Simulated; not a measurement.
# O8B4Li4, r2SCAN: a self-consistent calculation at fixed positions

Program: an electronic-structure code (development build), plane waves with its own PAW datasets. The cell matches entry 2310701 of the Crystallography Open Database, at 1.047 times its volume per atom.

## Input

Lengths are in Å, energies in eV and positions fractional. Keys for the starting density, mixing and convergence are left out.

```yaml
crystal:
  lattice:
    - [5.927255, 0.0, 0.0]
    - [0.0, 4.414475, 0.0]
    - [-2.779556, 0.0, 5.928331]
  atoms:
    - { symbol: O, position: [0.0846, 0.355, 0.2592] }
    - { symbol: O, position: [0.9154, 0.855, 0.2408] }
    - { symbol: O, position: [0.9154, 0.645, 0.7408] }
    - { symbol: O, position: [0.0846, 0.145, 0.7592] }
    - { symbol: B, position: [0.1233, 0.6735, 0.272] }
    - { symbol: B, position: [0.8767, 0.1735, 0.228] }
    - { symbol: B, position: [0.8767, 0.3265, 0.728] }
    - { symbol: B, position: [0.1233, 0.8265, 0.772] }
    - { symbol: O, position: [0.3548, 0.7741, 0.3169] }
    - { symbol: O, position: [0.6452, 0.2741, 0.1831] }
    - { symbol: O, position: [0.6452, 0.2259, 0.6831] }
    - { symbol: O, position: [0.3548, 0.7259, 0.8169] }
    - { symbol: Li, position: [0.4322, 0.2131, 0.3437] }
    - { symbol: Li, position: [0.5678, 0.7131, 0.1563] }
    - { symbol: Li, position: [0.5678, 0.7869, 0.6563] }
    - { symbol: Li, position: [0.4322, 0.2869, 0.8437] }
kpoints:
  mp_grid: { grid: [4, 4, 3], shift: [0.5, 0.5, 0.5] }
magnetization:
  spin_polarized: false
scf:
  occupations: { method: cold, width: 0.0177 }
  lower_state_search: "off"
hamiltonian:
  pseudopotentials: { kind: paw }
  xc: r2scan
basis:
  ecutwfc: 500
```

## Result

- Free energy: -6015.1982 eV per cell, -375.9499 eV per atom (its zero depends on the PAW datasets)
- Energy extrapolated to zero smearing: -6015.1982 eV per cell
- Valence electrons: 72
- k-points at the start of the run: 12
- Spin: not polarised

Electrons near each atom are the smooth valence density's integral over a sphere (radii in Å: O 0.95, B 1.15, Li 1.40). The spheres may overlap, only waves up to 11 Å⁻¹ are summed, and the values aren't ionic charges.

| Atom | Electrons |
|---|---|
| O 1 | 6.03 |
| O 2 | 6.03 |
| O 3 | 6.03 |
| O 4 | 6.03 |
| B 5 | 5.08 |
| B 6 | 5.08 |
| B 7 | 5.08 |
| B 8 | 5.08 |
| O 9 | 5.92 |
| O 10 | 5.92 |
| O 11 | 5.92 |
| O 12 | 5.92 |
| Li 13 | 3.45 |
| Li 14 | 3.45 |
| Li 15 | 3.45 |
| Li 16 | 3.45 |

Long-wave Fourier components of the smooth valence density, as its integral over the cell times exp(-iG·r), in electrons:

| h k l | d, Å | Re | Im |
|---|---|---|---|
| 1 0 0 | 5.367 | 2.42 | 0.00 |
| 0 1 1 | 3.541 | -1.22 | 0.00 |
| 0 1 -1 | 3.541 | -1.22 | 0.00 |
| 1 1 0 | 3.409 | 7.72 | 0.00 |
| 1 -1 0 | 3.409 | -7.72 | 0.00 |
| 1 1 -1 | 3.375 | -2.36 | 0.00 |
| 1 -1 -1 | 3.375 | -2.36 | 0.00 |
| 1 0 -2 | 3.242 | -25.6 | 0.00 |
| 0 0 2 | 2.964 | -37.3 | 0.00 |
| 2 0 0 | 2.683 | 8.42 | 0.00 |
| 1 1 1 | 2.662 | 5.95 | 0.00 |
| 1 -1 1 | 2.662 | 5.95 | 0.00 |
| 2 0 -2 | 2.618 | 7.40 | 0.00 |
| 1 1 -2 | 2.613 | -5.56 | 0.00 |

This state isn't known to be the ground state.
